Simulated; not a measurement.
# AuClS3Cu3, BLYP: a self-consistent calculation at fixed positions

Program: an electronic-structure code (development build), plane waves with its own PAW datasets. The cell is a known structure type with other elements put in, at an estimated volume. It was generated, and needn't be a real material.

## Input

Lengths are in Å, energies in eV and positions fractional. Keys for the starting density, mixing and convergence are left out.

```yaml
crystal:
  lattice:
    - [3.598616, 2.077664, 3.389866]
    - [-3.598616, 2.077664, 3.389866]
    - [0.0, -4.155328, 3.389866]
  atoms:
    - { symbol: Au, position: [0.25, 0.25, 0.25] }
    - { symbol: Cl, position: [0.5705, 0.5705, 0.5705] }
    - { symbol: S, position: [0.97437, 0.46562, 0.97437] }
    - { symbol: S, position: [0.97437, 0.97437, 0.46562] }
    - { symbol: S, position: [0.46562, 0.97437, 0.97437] }
    - { symbol: Cu, position: [0.76984, 0.19811, 0.76984] }
    - { symbol: Cu, position: [0.76984, 0.76984, 0.19811] }
    - { symbol: Cu, position: [0.19811, 0.76984, 0.76984] }
kpoints:
  mp_grid: { grid: [4, 4, 4], shift: [0.0, 0.0, 0.0] }
magnetization:
  spin_polarized: false
scf:
  occupations: { method: fermi_dirac, width: 0.0114 }
  lower_state_search: "off"
hamiltonian:
  pseudopotentials: { kind: paw }
  xc: blyp
basis:
  ecutwfc: 420
```

## Result

- Free energy: -36883.6462 eV per cell, -4610.4558 eV per atom (its zero depends on the PAW datasets)
- Energy extrapolated to zero smearing: -36883.6449 eV per cell
- Valence electrons: 101
- k-points at the start of the run: 13
- Spin: not polarised

Electrons near each atom are the smooth valence density's integral over a sphere (radii in Å: Au 1.40, Cl 1.28, S 1.32, Cu 1.40). The spheres may overlap, only waves up to 11 Å⁻¹ are summed, and the values aren't ionic charges.

| Atom | Electrons |
|---|---|
| Au 1 | 17.95 |
| Cl 2 | 6.29 |
| S 3 | 5.48 |
| S 4 | 5.48 |
| S 5 | 5.48 |
| Cu 6 | 18.73 |
| Cu 7 | 18.73 |
| Cu 8 | 18.73 |

Long-wave Fourier components of the smooth valence density, as its integral over the cell times exp(-iG·r), in electrons:

| h k l | d, Å | Re | Im |
|---|---|---|---|
| 0 0 1 | 5.314 | 9.31 | 4.76 |
| 0 1 0 | 5.314 | 9.31 | 4.76 |
| 1 0 0 | 5.314 | 9.31 | 4.76 |
| 0 1 1 | 3.940 | 1.45 | 5.22 |
| 1 0 1 | 3.940 | 1.45 | 5.22 |
| 1 1 0 | 3.940 | 1.45 | 5.22 |
| 0 1 -1 | 3.599 | 1.82 | 0.00 |
| 1 0 -1 | 3.599 | 1.82 | 0.00 |
| 1 -1 0 | 3.599 | 1.82 | 0.00 |
| 1 1 1 | 3.390 | -12.7 | 57.6 |
| 1 1 -1 | 2.980 | -9.32 | -51.1 |
| 1 -1 1 | 2.980 | -9.32 | -51.1 |
| 1 -1 -1 | 2.980 | -9.32 | 51.1 |
| 0 0 2 | 2.657 | -40.2 | -1.70 |

This state isn't known to be the ground state.
